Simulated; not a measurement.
# Cs2InAgCl6, BLYP: a self-consistent calculation at fixed positions

Program: an electronic-structure code (development build), plane waves with its own PAW datasets. The cell matches entry 1546186 of the Crystallography Open Database, at 1.049 times its volume per atom.

## Input

Lengths are in Å, energies in eV and positions fractional. Keys for the starting density, mixing and convergence are left out.

```yaml
crystal:
  lattice:
    - [0.0, 5.318231, 5.318231]
    - [5.318231, 0.0, 5.318231]
    - [5.318231, 5.318231, 0.0]
  atoms:
    - { symbol: Cs, position: [0.25, 0.25, 0.25] }
    - { symbol: Cs, position: [0.75, 0.75, 0.75] }
    - { symbol: In, position: [0.0, 0.0, 0.0] }
    - { symbol: Ag, position: [0.5, 0.5, 0.5] }
    - { symbol: Cl, position: [0.76021, 0.23979, 0.23979] }
    - { symbol: Cl, position: [0.23979, 0.76021, 0.23979] }
    - { symbol: Cl, position: [0.23979, 0.76021, 0.76021] }
    - { symbol: Cl, position: [0.76021, 0.23979, 0.76021] }
    - { symbol: Cl, position: [0.23979, 0.23979, 0.76021] }
    - { symbol: Cl, position: [0.76021, 0.76021, 0.23979] }
kpoints:
  mp_grid: { grid: [3, 3, 3], shift: [0.0, 0.0, 0.0] }
magnetization:
  spin_polarized: false
scf:
  occupations: { method: gaussian, width: 0.2631 }
  lower_state_search: "off"
hamiltonian:
  pseudopotentials: { kind: paw }
  xc: blyp
basis:
  ecutwfc: 420
```

## Result

- Free energy: -31119.9759 eV per cell, -3111.9976 eV per atom (its zero depends on the PAW datasets)
- Energy extrapolated to zero smearing: -31119.9757 eV per cell
- Valence electrons: 92
- k-points at the start of the run: 4
- Spin: not polarised

Electrons near each atom are the smooth valence density's integral over a sphere (radii in Å: Cs 1.40, In 1.40, Ag 1.40, Cl 1.28). The spheres may overlap, only waves up to 11 Å⁻¹ are summed, and the values aren't ionic charges.

| Atom | Electrons |
|---|---|
| Cs 1 | 6.67 |
| Cs 2 | 6.67 |
| In 3 | 11.34 |
| Ag 4 | 17.82 |
| Cl 5 | 6.22 |
| Cl 6 | 6.22 |
| Cl 7 | 6.22 |
| Cl 8 | 6.22 |
| Cl 9 | 6.22 |
| Cl 10 | 6.22 |

Long-wave Fourier components of the smooth valence density, as its integral over the cell times exp(-iG·r), in electrons:

| h k l | d, Å | Re | Im |
|---|---|---|---|
| 0 0 1 | 6.141 | -3.70 | 0.00 |
| 0 1 0 | 6.141 | -3.70 | 0.00 |
| 1 0 0 | 6.141 | -3.70 | 0.00 |
| 1 1 1 | 6.141 | -3.70 | 0.00 |
| 0 1 1 | 5.318 | 26.1 | 0.00 |
| 1 0 1 | 5.318 | 26.1 | 0.00 |
| 1 1 0 | 5.318 | 26.1 | 0.00 |
| 0 1 -1 | 3.761 | 22.8 | 0.00 |
| 1 0 -1 | 3.761 | 22.8 | 0.00 |
| 1 1 2 | 3.761 | 22.8 | 0.00 |
| 1 2 1 | 3.761 | 22.8 | 0.00 |
| 1 -1 0 | 3.761 | 22.8 | 0.00 |
| 2 1 1 | 3.761 | 22.8 | 0.00 |
| 0 1 2 | 3.207 | -5.85 | 0.00 |

This state isn't known to be the ground state.
